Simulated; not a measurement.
# SnHfPd, PBE0: a self-consistent calculation at fixed positions

Program: an electronic-structure code (development build), plane waves with its own PAW datasets. The cell matches entry 1527754 of the Crystallography Open Database, at 1.022 times its volume per atom.

## Input

Lengths are in Å, energies in eV and positions fractional. Keys for the starting density, mixing and convergence are left out.

```yaml
crystal:
  lattice:
    - [0.0, 3.17207563, 3.17207563]
    - [3.17207563, 0.0, 3.17207563]
    - [3.17207563, 3.17207563, 0.0]
  atoms:
    - { symbol: Sn, position: [0.5, 0.5, 0.5], spin: 0.0 }
    - { symbol: Hf, position: [0.0, 0.0, 0.0], spin: 0.0 }
    - { symbol: Pd, position: [0.25, 0.25, 0.25], spin: 1.0 }
kpoints:
  mp_grid: { grid: [3, 3, 3], shift: [0, 0, 0] }
magnetization:
  spin_polarized: true
scf:
  occupations: { method: fermi_dirac }
hamiltonian:
  pseudopotentials: { kind: paw }
  xc: pbe0
basis:
  ecutwfc: 420
```

## Result

The hybrid ran on the mesh above. Its free energy and density were then corrected to a 5×5×5 mesh, by adding the change that a PBE run showed between the two meshes.

- Free energy: -28724.1589 eV per cell, -9574.7196 eV per atom (its zero depends on the PAW datasets)
- Valence electrons: 58
- k-points at the start of the run: 4
- Spin: collinear, with every site's spin moment under 0.01 μB

Electrons near each atom are the smooth valence density's integral over a sphere (radii in Å: Sn 1.40, Hf 1.40, Pd 1.40). The spheres may overlap, only waves up to 11 Å⁻¹ are summed, and the values aren't ionic charges.

| Atom | Electrons |
|---|---|
| Sn 1 | 12.43 |
| Hf 2 | 23.81 |
| Pd 3 | 17.66 |

Long-wave Fourier components of the smooth valence density, as its integral over the cell times exp(-iG·r), in electrons:

| h k l | d, Å | Re | Im |
|---|---|---|---|
| 0 0 1 | 3.663 | 9.85 | -13.4 |
| 0 1 0 | 3.663 | 9.85 | -13.4 |
| 1 0 0 | 3.663 | 9.85 | -13.4 |
| 1 1 1 | 3.663 | 9.85 | 13.4 |
| 0 1 1 | 3.172 | 14.3 | 0.00 |
| 1 0 1 | 3.172 | 14.3 | 0.00 |
| 1 1 0 | 3.172 | 14.3 | 0.00 |
| 0 1 -1 | 2.243 | 28.3 | 0.00 |
| 1 0 -1 | 2.243 | 28.3 | 0.00 |
| 1 1 2 | 2.243 | 28.3 | 0.00 |
| 1 2 1 | 2.243 | 28.3 | 0.00 |
| 1 -1 0 | 2.243 | 28.3 | 0.00 |
| 2 1 1 | 2.243 | 28.3 | 0.00 |
| 0 1 2 | 1.913 | 6.62 | 6.73 |

This state isn't known to be the ground state.
